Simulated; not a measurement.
# Sb2Mg2Sr, PBE: a self-consistent calculation at fixed positions

Program: an electronic-structure code (development build), plane waves with its own PAW datasets. The cell is a crystal's, with a point defect. It was generated, and needn't be a real material.

## Input

Lengths are in Å, energies in eV and positions fractional. Keys for the starting density, mixing and convergence are left out.

```yaml
crystal:
  lattice:
    - [4.775012, -0.037117, -0.017215]
    - [-2.419651, 4.144448, -0.091287]
    - [-0.02868, -0.192165, 7.984101]
  atoms:
    - { symbol: Sb, position: [0.332878, 0.6681, 0.636044] }
    - { symbol: Mg, position: [0.692453, 0.336354, 0.377657] }
    - { symbol: Sb, position: [0.318234, 0.660342, 0.260238] }
    - { symbol: Mg, position: [0.687645, 0.338192, 0.739716] }
    - { symbol: Sr, position: [0.990381, 0.998528, 0.003905] }
kpoints:
  mp_grid: { grid: [5, 5, 3], shift: [0.0, 0.0, 0.5] }
magnetization:
  spin_polarized: false
scf:
  occupations: { method: fermi_dirac }
  lower_state_search: "off"
hamiltonian:
  pseudopotentials: { kind: paw }
  xc: pbe
basis:
  ecutwfc: 420
```

## Result

- Free energy: -20362.2973 eV per cell, -4072.4595 eV per atom (its zero depends on the PAW datasets)
- Energy extrapolated to zero smearing: -20362.2642 eV per cell
- Valence electrons: 60
- k-points at the start of the run: 38
- Spin: not polarised

Electrons near each atom are the smooth valence density's integral over a sphere (radii in Å: Sb 1.40, Mg 1.40, Sr 1.40). The spheres may overlap, only waves up to 11 Å⁻¹ are summed, and the values aren't ionic charges.

| Atom | Electrons |
|---|---|
| Sb 1 | 13.11 |
| Mg 2 | 8.84 |
| Sb 3 | 13.21 |
| Mg 4 | 8.98 |
| Sr 5 | 7.99 |

Long-wave Fourier components of the smooth valence density, as its integral over the cell times exp(-iG·r), in electrons:

| h k l | d, Å | Re | Im |
|---|---|---|---|
| 0 0 1 | 7.977 | -8.52 | -0.75 |
| 1 -1 0 | 4.160 | -15.2 | 6.38 |
| 0 1 0 | 4.122 | -13.6 | 5.39 |
| 1 0 0 | 4.104 | -9.80 | -4.40 |
| 0 0 2 | 3.989 | -13.9 | -2.86 |
| 0 1 -1 | 3.736 | 8.54 | -1.55 |
| 1 -1 1 | 3.716 | 17.2 | -1.08 |
| 1 0 -1 | 3.696 | 16.2 | 2.04 |
| 1 -1 -1 | 3.662 | 9.06 | -1.68 |
| 1 0 1 | 3.604 | 6.48 | 0.39 |
| 0 1 1 | 3.592 | 16.0 | -1.01 |
| 0 1 -2 | 2.938 | 1.49 | -2.93 |
| 1 0 -2 | 2.905 | 23.2 | 1.48 |
| 1 -1 2 | 2.905 | 24.8 | -2.83 |

This state isn't known to be the ground state.
